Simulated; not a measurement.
# Ca2GeMnSe4, a composed functional: a self-consistent calculation at fixed positions

Program: an electronic-structure code (development build), plane waves with its own PAW datasets. The cell is a known structure type with other elements put in, at an estimated volume. It was generated, and needn't be a real material.

## Input

Lengths are in Å, energies in eV and positions fractional. Keys for the starting density, mixing and convergence are left out.

```yaml
crystal:
  lattice:
    - [0.0, 5.910983, 0.0]
    - [5.910983, 0.0, 0.0]
    - [2.955492, 2.955492, -5.818701]
  atoms:
    - { symbol: Ca, position: [0.25, 0.75, 0.5] }
    - { symbol: Ca, position: [0.75, 0.25, 0.5] }
    - { symbol: Ge, position: [0.5, 0.5, 0.0] }
    - { symbol: Mn, position: [0.0, 0.0, 0.0] }
    - { symbol: Se, position: [0.3794, 0.3794, 0.7526] }
    - { symbol: Se, position: [0.6206, 0.132, 0.2474] }
    - { symbol: Se, position: [0.868, 0.868, 0.7526] }
    - { symbol: Se, position: [0.132, 0.6206, 0.2474] }
kpoints:
  mp_grid: { grid: [4, 4, 3], shift: [0.0, 0.0, 0.5] }
magnetization:
  spin_polarized: false
scf:
  occupations: { method: fermi_dirac }
  lower_state_search: "off"
hamiltonian:
  pseudopotentials: { kind: paw }
  xc: { exchange: slater, correlation: lda }
basis:
  ecutwfc: 420
```

## Result

- Free energy: -33138.3931 eV per cell, -4142.2991 eV per atom (its zero depends on the PAW datasets)
- Energy extrapolated to zero smearing: -33138.1855 eV per cell
- Valence electrons: 113
- k-points at the start of the run: 17
- Spin: not polarised

Electrons near each atom are the smooth valence density's integral over a sphere (radii in Å: Ca 1.40, Ge 1.40, Mn 1.40, Se 1.40). The spheres may overlap, only waves up to 11 Å⁻¹ are summed, and the values aren't ionic charges.

| Atom | Electrons |
|---|---|
| Ca 1 | 8.88 |
| Ca 2 | 8.88 |
| Ge 3 | 12.92 |
| Mn 4 | 14.19 |
| Se 5 | 15.22 |
| Se 6 | 15.22 |
| Se 7 | 15.22 |
| Se 8 | 15.22 |

Long-wave Fourier components of the smooth valence density, as its integral over the cell times exp(-iG·r), in electrons:

| h k l | d, Å | Re | Im |
|---|---|---|---|
| 0 0 1 | 5.819 | 10.3 | 0.00 |
| 0 1 0 | 5.270 | -0.35 | 0.00 |
| 1 0 0 | 5.270 | -0.35 | 0.00 |
| 0 1 1 | 5.270 | -0.35 | 0.00 |
| 1 0 1 | 5.270 | -0.35 | 0.00 |
| 1 1 1 | 4.180 | 9.15 | 0.00 |
| 1 -1 0 | 4.180 | 9.15 | 0.00 |
| 1 1 0 | 3.395 | 33.7 | 47.1 |
| 1 1 2 | 3.395 | 33.7 | -47.1 |
| 1 -1 1 | 3.395 | 33.7 | 47.1 |
| 1 -1 -1 | 3.395 | 33.7 | -47.1 |
| 0 1 -1 | 3.243 | 1.97 | 0.00 |
| 1 0 -1 | 3.243 | 1.97 | 0.00 |
| 0 1 2 | 3.243 | 1.97 | 0.00 |

This state isn't known to be the ground state.
